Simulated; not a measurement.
# Y4P4Te4, PBE: a self-consistent calculation at fixed positions

Program: an electronic-structure code (development build), plane waves with its own PAW datasets. The cell is a known structure type with other elements put in, then strained and with its atoms displaced. It was generated, and needn't be a real material.

## Input

Lengths are in Å, energies in eV and positions fractional. Keys for the starting density, mixing and convergence are left out.

```yaml
crystal:
  lattice:
    - [7.475616, -0.153606, -0.002983]
    - [-0.08179, 4.049377, 0.000827]
    - [-0.003921, 0.002041, 10.409294]
  atoms:
    - { symbol: "Y", position: [0.173861, 0.285578, 0.371482] }
    - { symbol: "Y", position: [0.23775, 0.737822, 0.824411] }
    - { symbol: "Y", position: [0.741875, 0.208481, 0.151617] }
    - { symbol: "Y", position: [0.795651, 0.743606, 0.650643] }
    - { symbol: P, position: [0.092579, 0.290411, 0.041737] }
    - { symbol: P, position: [0.42023, 0.722764, 0.555346] }
    - { symbol: P, position: [0.590536, 0.280223, 0.454105] }
    - { symbol: P, position: [0.90515, 0.795967, 0.979632] }
    - { symbol: Te, position: [0.148075, 0.296775, 0.654837] }
    - { symbol: Te, position: [0.383982, 0.788678, 0.141397] }
    - { symbol: Te, position: [0.588929, 0.185002, 0.848527] }
    - { symbol: Te, position: [0.899049, 0.723659, 0.360662] }
kpoints:
  mp_grid: { grid: [3, 5, 2], shift: [0.0, 0.5, 0.5] }
magnetization:
  spin_polarized: false
scf:
  occupations: { method: fermi_dirac }
  lower_state_search: "off"
hamiltonian:
  pseudopotentials: { kind: paw }
  xc: pbe
basis:
  ecutwfc: 420
```

## Result

- Free energy: -46347.2767 eV per cell, -3862.2731 eV per atom (its zero depends on the PAW datasets)
- Energy extrapolated to zero smearing: -46347.2395 eV per cell
- Valence electrons: 128
- k-points at the start of the run: 15
- Spin: not polarised

Electrons near each atom are the smooth valence density's integral over a sphere (radii in Å: Y 1.40, P 1.39, Te 1.40). The spheres may overlap, only waves up to 11 Å⁻¹ are summed, and the values aren't ionic charges.

| Atom | Electrons |
|---|---|
| Y 1 | 8.85 |
| Y 2 | 8.96 |
| Y 3 | 8.80 |
| Y 4 | 8.74 |
| P 5 | 4.28 |
| P 6 | 4.30 |
| P 7 | 4.21 |
| P 8 | 4.35 |
| Te 9 | 14.39 |
| Te 10 | 14.08 |
| Te 11 | 14.11 |
| Te 12 | 14.30 |

Long-wave Fourier components of the smooth valence density, as its integral over the cell times exp(-iG·r), in electrons:

| h k l | d, Å | Re | Im |
|---|---|---|---|
| 0 0 1 | 10.409 | -2.04 | 2.82 |
| 1 0 0 | 7.471 | 4.15 | -4.03 |
| 1 0 -1 | 6.072 | -21.6 | 4.77 |
| 1 0 1 | 6.067 | -11.3 | -2.99 |
| 0 0 2 | 5.205 | -12.3 | -1.62 |
| 1 0 -2 | 4.272 | 7.64 | -1.53 |
| 1 0 2 | 4.269 | -7.13 | 6.21 |
| 0 1 0 | 4.047 | 0.67 | 1.38 |
| 0 1 1 | 3.772 | 20.9 | -0.68 |
| 0 1 -1 | 3.771 | -0.48 | 0.29 |
| 2 0 0 | 3.736 | -11.2 | -2.61 |
| 1 -1 0 | 3.621 | -7.39 | 3.24 |
| 2 0 -1 | 3.517 | -22.4 | 5.68 |
| 2 0 1 | 3.515 | 26.4 | -2.82 |

This state isn't known to be the ground state.
